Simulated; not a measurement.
# N2Zn2Li2, PBE: a self-consistent calculation at fixed positions

Program: an electronic-structure code (development build), plane waves with its own PAW datasets. The cell is a slab in vacuum. It was generated, and needn't be a real material.

## Input

Lengths are in Å, energies in eV and positions fractional. Keys for the starting density, mixing and convergence are left out.

```yaml
crystal:
  lattice:
    - [3.655388, 0.0, 0.0]
    - [-0.128281, 3.419074, 0.0]
    - [0.0, 0.0, 21.41679548]
  atoms:
    - { symbol: "N", position: [0.699639, 0.628879, 0.48070767] }
    - { symbol: "N", position: [0.191911, 0.144484, 0.57983804] }
    - { symbol: Zn, position: [0.10898, 0.627838, 0.42016196] }
    - { symbol: Zn, position: [0.699768, 0.153697, 0.53686743] }
    - { symbol: Li, position: [0.591352, 0.131446, 0.42150098] }
    - { symbol: Li, position: [0.165847, 0.668862, 0.53804332] }
kpoints:
  mp_grid: { grid: [5, 5, 1], shift: [0.5, 0.5, 0.0] }
magnetization:
  spin_polarized: false
scf:
  occupations: { method: fermi_dirac }
hamiltonian:
  pseudopotentials: { kind: paw }
  xc: pbe
basis:
  ecutwfc: 420
```

## Result

- Free energy: -7812.4786 eV per cell, -1302.0798 eV per atom (its zero depends on the PAW datasets)
- Energy extrapolated to zero smearing: -7812.3881 eV per cell
- Valence electrons: 40
- k-points at the start of the run: 13
- Spin: not polarised

Electrons near each atom are the smooth valence density's integral over a sphere (radii in Å: N 1.02, Zn 1.40, Li 1.40). The spheres may overlap, only waves up to 11 Å⁻¹ are summed, and the values aren't ionic charges.

| Atom | Electrons |
|---|---|
| N 1 | 4.76 |
| N 2 | 4.57 |
| Zn 3 | 11.31 |
| Zn 4 | 11.74 |
| Li 5 | 3.10 |
| Li 6 | 3.85 |

Long-wave Fourier components of the smooth valence density, as its integral over the cell times exp(-iG·r), in electrons:

| h k l | d, Å | Re | Im |
|---|---|---|---|
| 0 0 1 | 21.417 | -36.7 | -1.83 |
| 0 0 2 | 10.708 | 27.9 | 2.63 |
| 0 0 3 | 7.139 | -16.2 | -1.82 |
| 0 0 4 | 5.354 | 4.41 | -0.53 |
| 0 0 5 | 4.283 | 4.77 | 3.86 |
| 1 0 0 | 3.653 | 3.81 | 2.23 |
| 1 0 1 | 3.601 | -4.67 | -5.28 |
| 1 0 -1 | 3.601 | -1.31 | -0.85 |
| 0 0 6 | 3.570 | -10.0 | -7.36 |
| 1 0 2 | 3.457 | 3.90 | 9.10 |
| 1 0 -2 | 3.457 | -2.30 | 1.40 |
| 0 1 0 | 3.419 | -1.10 | -0.79 |
| 0 1 1 | 3.376 | 6.26 | 5.62 |
| 0 1 -1 | 3.376 | -4.56 | -3.77 |

This state isn't known to be the ground state.
